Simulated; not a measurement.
# I2Sb2Se4Mn2, a composed functional: a self-consistent calculation at fixed positions

Program: an electronic-structure code (development build), plane waves with its own PAW datasets. The cell is strained, with displaced atoms. It was generated, and needn't be a real material.

## Input

Lengths are in Å, energies in eV and positions fractional. Keys for the starting density, mixing and convergence are left out.

```yaml
crystal:
  lattice:
    - [-0.028875, 3.979909, -0.001017]
    - [6.599694, -2.0376, -0.011986]
    - [0.240428, 0.000943, -9.969925]
  atoms:
    - { symbol: I, position: [0.373542, 0.731592, 0.917825] }
    - { symbol: I, position: [0.626722, 0.262792, 0.076807] }
    - { symbol: Sb, position: [0.253786, 0.585471, 0.33317] }
    - { symbol: Sb, position: [0.689867, 0.400257, 0.673236] }
    - { symbol: Se, position: [0.098856, 0.127625, 0.724134] }
    - { symbol: Se, position: [0.942768, 0.869621, 0.269821] }
    - { symbol: Se, position: [0.32454, 0.728545, 0.56723] }
    - { symbol: Se, position: [0.630846, 0.2561, 0.45492] }
    - { symbol: Mn, position: [0.070754, 0.981628, 0.503037] }
    - { symbol: Mn, position: [0.984331, 0.012085, 0.989179] }
kpoints:
  mp_grid: { grid: [5, 3, 2], shift: [0.5, 0.0, 0.0] }
magnetization:
  spin_polarized: false
scf:
  occupations: { method: fermi_dirac }
  lower_state_search: "off"
hamiltonian:
  pseudopotentials: { kind: paw }
  xc: { exchange: r2scan, correlation: pbe }
basis:
  ecutwfc: 500
```

## Result

- Free energy: -57769.4207 eV per cell, -5776.9421 eV per atom (its zero depends on the PAW datasets)
- Energy extrapolated to zero smearing: -57769.2176 eV per cell
- Valence electrons: 158
- k-points at the start of the run: 16
- Spin: not polarised

Electrons near each atom are the smooth valence density's integral over a sphere (radii in Å: I 1.40, Sb 1.40, Se 1.40, Mn 1.40). The spheres may overlap, only waves up to 11 Å⁻¹ are summed, and the values aren't ionic charges.

| Atom | Electrons |
|---|---|
| I 1 | 15.11 |
| I 2 | 15.13 |
| Sb 3 | 12.91 |
| Sb 4 | 13.05 |
| Se 5 | 15.12 |
| Se 6 | 15.02 |
| Se 7 | 15.16 |
| Se 8 | 15.20 |
| Mn 9 | 14.45 |
| Mn 10 | 14.02 |

Long-wave Fourier components of the smooth valence density, as its integral over the cell times exp(-iG·r), in electrons:

| h k l | d, Å | Re | Im |
|---|---|---|---|
| 0 0 1 | 9.969 | -18.4 | 3.93 |
| 0 1 0 | 6.582 | 20.2 | -0.42 |
| 0 1 1 | 5.560 | 15.7 | -0.75 |
| 0 1 -1 | 5.429 | -1.90 | -2.11 |
| 0 0 2 | 4.985 | 22.2 | -1.60 |
| 0 1 2 | 4.025 | -5.78 | -1.85 |
| 0 1 -2 | 3.925 | 32.8 | -2.36 |
| 1 -1 0 | 3.825 | 2.64 | -10.0 |
| 1 0 0 | 3.794 | 8.89 | -9.46 |
| 1 -1 -1 | 3.579 | 11.0 | 8.41 |
| 1 -1 1 | 3.563 | 0.97 | 12.8 |
| 1 0 1 | 3.555 | 7.39 | 5.09 |
| 1 0 -1 | 3.537 | -10.5 | 12.5 |
| 0 0 3 | 3.323 | 18.8 | 4.72 |

This state isn't known to be the ground state.
